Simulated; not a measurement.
# B2C4N2, PBE: a self-consistent calculation at fixed positions

Program: an electronic-structure code (development build), plane waves with its own PAW datasets. The cell is strained, with displaced atoms. It was generated, and needn't be a real material.

## Input

Lengths are in Å, energies in eV and positions fractional. Keys for the starting density, mixing and convergence are left out.

```yaml
crystal:
  lattice:
    - [2.630623, 2.585601, -0.055398]
    - [-2.569533, 2.523886, 0.008051]
    - [-0.045015, -0.033935, 3.638194]
  atoms:
    - { symbol: B, position: [0.755871, 0.24421, 0.118149] }
    - { symbol: B, position: [0.260517, 0.741558, 0.096963] }
    - { symbol: C, position: [0.985482, 0.997378, 0.892424] }
    - { symbol: C, position: [0.530643, 0.512985, 0.89421] }
    - { symbol: C, position: [0.258952, 0.279054, 0.622606] }
    - { symbol: C, position: [0.751944, 0.74348, 0.623329] }
    - { symbol: "N", position: [0.491677, 0.025317, 0.372084] }
    - { symbol: "N", position: [0.005367, 0.479412, 0.364665] }
kpoints:
  mp_grid: { grid: [5, 5, 5], shift: [0.5, 0.0, 0.5] }
magnetization:
  spin_polarized: false
scf:
  occupations: { method: fermi_dirac }
  lower_state_search: "off"
hamiltonian:
  pseudopotentials: { kind: paw }
  xc: pbe
basis:
  ecutwfc: 420
```

## Result

- Free energy: -2082.6224 eV per cell, -260.3278 eV per atom (its zero depends on the PAW datasets)
- Energy extrapolated to zero smearing: -2082.6224 eV per cell
- Valence electrons: 32
- k-points at the start of the run: 63
- Spin: not polarised

Electrons near each atom are the smooth valence density's integral over a sphere (radii in Å: B 1.15, C 1.06, N 1.02). The spheres may overlap, only waves up to 11 Å⁻¹ are summed, and the values aren't ionic charges.

| Atom | Electrons |
|---|---|
| B 1 | 4.65 |
| B 2 | 4.13 |
| C 3 | 4.55 |
| C 4 | 4.73 |
| C 5 | 4.34 |
| C 6 | 4.27 |
| N 7 | 5.27 |
| N 8 | 5.37 |

Long-wave Fourier components of the smooth valence density, as the integral over the cell of the density times exp(-iG·r), in electrons:

| h k l | d, Å | Re | Im |
|---|---|---|---|
| 1 0 0 | 3.687 | -0.12 | 0.50 |
| 0 0 1 | 3.637 | -1.56 | -0.50 |
| 0 1 0 | 3.601 | -0.57 | -0.78 |
| 1 0 -1 | 2.629 | 0.54 | 0.69 |
| 1 -1 0 | 2.599 | -0.17 | 0.11 |
| 0 1 1 | 2.564 | -0.72 | 0.60 |
| 1 1 0 | 2.554 | -2.98 | 0.04 |
| 0 1 -1 | 2.554 | 1.04 | 0.94 |
| 1 0 1 | 2.551 | -0.28 | 0.43 |
| 1 -1 -1 | 2.139 | 2.46 | -8.06 |
| 1 1 -1 | 2.108 | 8.38 | -2.86 |
| 1 -1 1 | 2.091 | 2.34 | 7.84 |
| 1 1 1 | 2.072 | 8.02 | 1.98 |
| 2 0 0 | 1.843 | 2.86 | 0.08 |

This state isn't known to be the ground state.
